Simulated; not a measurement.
# TlO4H8, a composed functional: a self-consistent calculation at fixed positions

Program: an electronic-structure code (development build), plane waves with its own PAW datasets. The system is an isolated atom, molecule or cluster in a periodic box.

## Input

Lengths are in Å, energies in eV and positions fractional. Keys for the starting density, mixing and convergence are left out.

```yaml
crystal:
  lattice:
    - [12.969382, 0.0, 0.0]
    - [0.0, 12.969382, 0.0]
    - [0.0, 0.0, 12.969382]
  atoms:
    - { symbol: Tl, position: [0.5, 0.5, 0.5] }
    - { symbol: O, position: [0.587110576, 0.587110576, 0.587110576] }
    - { symbol: H, position: [0.588592311, 0.588592311, 0.661872752] }
    - { symbol: H, position: [0.637445939, 0.637445939, 0.564165497] }
    - { symbol: O, position: [0.587110576, 0.412889424, 0.412889424] }
    - { symbol: H, position: [0.637445939, 0.362554061, 0.435834503] }
    - { symbol: H, position: [0.588592311, 0.411407689, 0.338127248] }
    - { symbol: O, position: [0.412889424, 0.587110576, 0.412889424] }
    - { symbol: H, position: [0.362554061, 0.637445939, 0.435834503] }
    - { symbol: H, position: [0.411407689, 0.588592311, 0.338127248] }
    - { symbol: O, position: [0.412889424, 0.412889424, 0.587110576] }
    - { symbol: H, position: [0.411407689, 0.411407689, 0.661872752] }
    - { symbol: H, position: [0.362554061, 0.362554061, 0.564165497] }
kpoints:
  mp_grid: { grid: [1, 1, 1], shift: [0.0, 0.0, 0.0] }
magnetization:
  spin_polarized: true
scf:
  occupations: { method: fermi_dirac }
hamiltonian:
  pseudopotentials: { kind: paw }
  xc: { exchange: r2scan, correlation: pbesol }
basis:
  ecutwfc: 500
```

## Result

- Free energy: -13871.4681 eV per cell, -1067.0360 eV per atom (its zero depends on the PAW datasets)
- Energy extrapolated to zero smearing: -13871.4496 eV per cell
- Valence electrons: 45
- k-points at the start of the run: 1
- Spin: collinear
- Total spin moment of the cell: about 1.0 μB

Electrons near each atom are the smooth valence density's integral over a sphere (radii in Å: Tl 1.40, O 0.95, H 0.66). The spheres may overlap, only waves up to 11 Å⁻¹ are summed, and the values aren't ionic charges. The spin moments are the program's own, from other spheres that don't overlap.

| Atom | Electrons | Spin moment, μB |
|---|---|---|
| Tl 1 | 12.16 | -0.01 |
| O 2 | 6.12 | 0.00 |
| H 3 | 1.03 | 0.00 |
| H 4 | 1.04 | 0.00 |
| O 5 | 6.12 | 0.00 |
| H 6 | 1.04 | 0.00 |
| H 7 | 1.03 | 0.00 |
| O 8 | 6.12 | 0.00 |
| H 9 | 1.04 | 0.00 |
| H 10 | 1.03 | 0.00 |
| O 11 | 6.12 | 0.00 |
| H 12 | 1.03 | 0.00 |
| H 13 | 1.04 | 0.00 |

Long-wave Fourier components of the smooth valence density, as its integral over the cell times exp(-iG·r), in electrons:

| h k l | d, Å | Re | Im |
|---|---|---|---|
| 0 0 1 | 12.969 | -37.9 | 0.00 |
| 0 1 0 | 12.969 | -38.5 | 0.00 |
| 1 0 0 | 12.969 | -38.5 | 0.00 |
| 0 1 1 | 9.171 | 32.6 | 0.00 |
| 0 1 -1 | 9.171 | 32.6 | 0.00 |
| 1 0 1 | 9.171 | 32.6 | 0.00 |
| 1 0 -1 | 9.171 | 32.6 | 0.00 |
| 1 1 0 | 9.171 | 33.2 | 0.00 |
| 1 -1 0 | 9.171 | 33.2 | 0.00 |
| 1 1 1 | 7.488 | -28.4 | -4.73 |
| 1 1 -1 | 7.488 | -28.4 | 4.73 |
| 1 -1 1 | 7.488 | -28.4 | 4.73 |
| 1 -1 -1 | 7.488 | -28.4 | -4.73 |
| 0 0 2 | 6.485 | 21.9 | 0.00 |

This state isn't known to be the ground state.
